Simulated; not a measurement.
# H2Ge2Sr2Ga2Ca3Se3, a composed functional: a self-consistent calculation at fixed positions

Program: an electronic-structure code (development build), plane waves with its own PAW datasets. The cell is a stack of two films. It was generated, and needn't be a real material.

## Input

Lengths are in Å, energies in eV and positions fractional. Keys for the starting density, mixing and convergence are left out.

```yaml
crystal:
  lattice:
    - [4.174577, 2.1e-05, -0.000611]
    - [2.087306, 3.612879, -0.001175]
    - [-0.003082, -0.005063, 21.064193]
  atoms:
    - { symbol: H, position: [0.079082, 0.623691, 0.048429] }
    - { symbol: H, position: [0.09971, 0.625181, 0.294218] }
    - { symbol: Ge, position: [0.724331, 0.271575, 0.160068] }
    - { symbol: Ge, position: [0.703436, 0.284826, 0.405897] }
    - { symbol: Sr, position: [0.396911, 0.944543, 0.059513] }
    - { symbol: Sr, position: [0.366458, 0.953949, 0.313302] }
    - { symbol: Ga, position: [0.052759, 0.582635, 0.190315] }
    - { symbol: Ga, position: [0.119551, 0.570791, 0.434749] }
    - { symbol: Ca, position: [0.378559, 0.866585, 0.55083] }
    - { symbol: Ca, position: [0.998798, 0.651703, 0.726604] }
    - { symbol: Ca, position: [0.725335, 0.223144, 0.86527] }
    - { symbol: Se, position: [0.691406, 0.264102, 0.636059] }
    - { symbol: Se, position: [0.34171, 0.931423, 0.783093] }
    - { symbol: Se, position: [0.023981, 0.583806, 0.942072] }
kpoints:
  mp_grid: { grid: [5, 5, 1], shift: [0.0, 0.0, 0.0] }
magnetization:
  spin_polarized: false
scf:
  occupations: { method: fermi_dirac }
  lower_state_search: "off"
hamiltonian:
  pseudopotentials: { kind: paw }
  xc: { exchange: r2scan, correlation: pbesol }
basis:
  ecutwfc: 500
```

## Result

- Free energy: -45305.7717 eV per cell, -3236.1266 eV per atom (its zero depends on the PAW datasets)
- Energy extrapolated to zero smearing: -45305.7056 eV per cell
- Valence electrons: 154
- k-points at the start of the run: 13
- Spin: not polarised

Electrons near each atom are the smooth valence density's integral over a sphere (radii in Å: H 0.66, Ge 1.40, Sr 1.40, Ga 1.40, Ca 1.40, Se 1.40). The spheres may overlap, only waves up to 11 Å⁻¹ are summed, and the values aren't ionic charges.

| Atom | Electrons |
|---|---|
| H 1 | 0.64 |
| H 2 | 0.66 |
| Ge 3 | 13.12 |
| Ge 4 | 13.22 |
| Sr 5 | 8.04 |
| Sr 6 | 8.07 |
| Ga 7 | 12.09 |
| Ga 8 | 12.22 |
| Ca 9 | 8.33 |
| Ca 10 | 8.57 |
| Ca 11 | 8.44 |
| Se 12 | 15.14 |
| Se 13 | 15.36 |
| Se 14 | 15.09 |

Long-wave Fourier components of the smooth valence density, as its integral over the cell times exp(-iG·r), in electrons:

| h k l | d, Å | Re | Im |
|---|---|---|---|
| 0 0 1 | 21.064 | -1.72 | 2.90 |
| 0 0 2 | 10.532 | -8.31 | 3.40 |
| 0 0 3 | 7.021 | -10.1 | -11.5 |
| 0 0 4 | 5.266 | -16.8 | 26.8 |
| 0 0 5 | 4.213 | 26.9 | 11.5 |
| 1 1 0 | 3.615 | 8.44 | 9.59 |
| 1 0 0 | 3.615 | 7.01 | 3.66 |
| 0 1 0 | 3.613 | -11.0 | -4.42 |
| 1 1 -1 | 3.563 | -24.8 | 0.24 |
| 1 0 -1 | 3.563 | 9.73 | 3.20 |
| 1 0 1 | 3.563 | 13.7 | -8.26 |
| 1 1 1 | 3.562 | -8.80 | 1.56 |
| 0 1 -1 | 3.561 | 4.55 | -5.10 |
| 0 1 1 | 3.561 | -6.47 | 20.6 |

This state isn't known to be the ground state.
